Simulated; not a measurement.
# Ge3, r2SCAN: a self-consistent calculation at fixed positions

Program: an electronic-structure code (development build), plane waves with its own PAW datasets. The cell is a known structure type with other elements put in, then strained and with its atoms displaced. It was generated, and needn't be a real material.

## Input

Lengths are in Å, energies in eV and positions fractional. Keys for the starting density, mixing and convergence are left out.

```yaml
crystal:
  lattice:
    - [1.630317, 2.903579, 0.000644]
    - [-1.668253, 2.925482, -0.039451]
    - [0.064948, -0.036293, 5.48442]
  atoms:
    - { symbol: Ge, position: [0.076897, 0.944432, 0.005725] }
    - { symbol: Ge, position: [0.273989, 0.392781, 0.244945] }
    - { symbol: Ge, position: [0.342814, 0.323216, 0.716059] }
kpoints:
  mp_grid: { grid: [6, 6, 4], shift: [0.0, 0.0, 0.0] }
magnetization:
  spin_polarized: false
scf:
  occupations: { method: methfessel_paxton, width: 0.1463 }
  lower_state_search: "off"
hamiltonian:
  pseudopotentials: { kind: paw }
  xc: r2scan
basis:
  ecutwfc: 500
```

## Result

- Free energy: -12905.5585 eV per cell, -4301.8528 eV per atom (its zero depends on the PAW datasets)
- Energy extrapolated to zero smearing: -12905.5592 eV per cell
- Valence electrons: 42
- k-points at the start of the run: 76
- Spin: not polarised

Electrons near each atom are the smooth valence density's integral over a sphere (radii in Å: Ge 1.40). The spheres may overlap, only waves up to 11 Å⁻¹ are summed, and the values aren't ionic charges.

| Atom | Electrons |
|---|---|
| Ge 1 | 13.70 |
| Ge 2 | 13.38 |
| Ge 3 | 13.02 |

Long-wave Fourier components of the smooth valence density, as its integral over the cell times exp(-iG·r), in electrons:

| h k l | d, Å | Re | Im |
|---|---|---|---|
| 0 0 1 | 5.483 | 10.1 | -0.72 |
| 1 1 0 | 2.914 | -0.08 | 15.2 |
| 0 1 0 | 2.886 | -2.68 | -11.1 |
| 1 0 0 | 2.854 | 1.78 | -21.5 |
| 0 0 2 | 2.741 | -8.36 | -5.05 |
| 1 1 -1 | 2.587 | 9.41 | -2.27 |
| 0 1 -1 | 2.583 | 6.59 | 1.75 |
| 1 1 1 | 2.559 | 9.65 | -2.76 |
| 1 0 1 | 2.547 | 7.06 | -6.53 |
| 0 1 1 | 2.526 | 11.0 | 7.16 |
| 1 0 -1 | 2.517 | 10.3 | 0.80 |
| 0 1 -2 | 2.015 | 18.3 | 11.8 |
| 1 1 -2 | 2.010 | 11.2 | -14.2 |
| 1 0 2 | 1.992 | 7.91 | 10.5 |

This state isn't known to be the ground state.
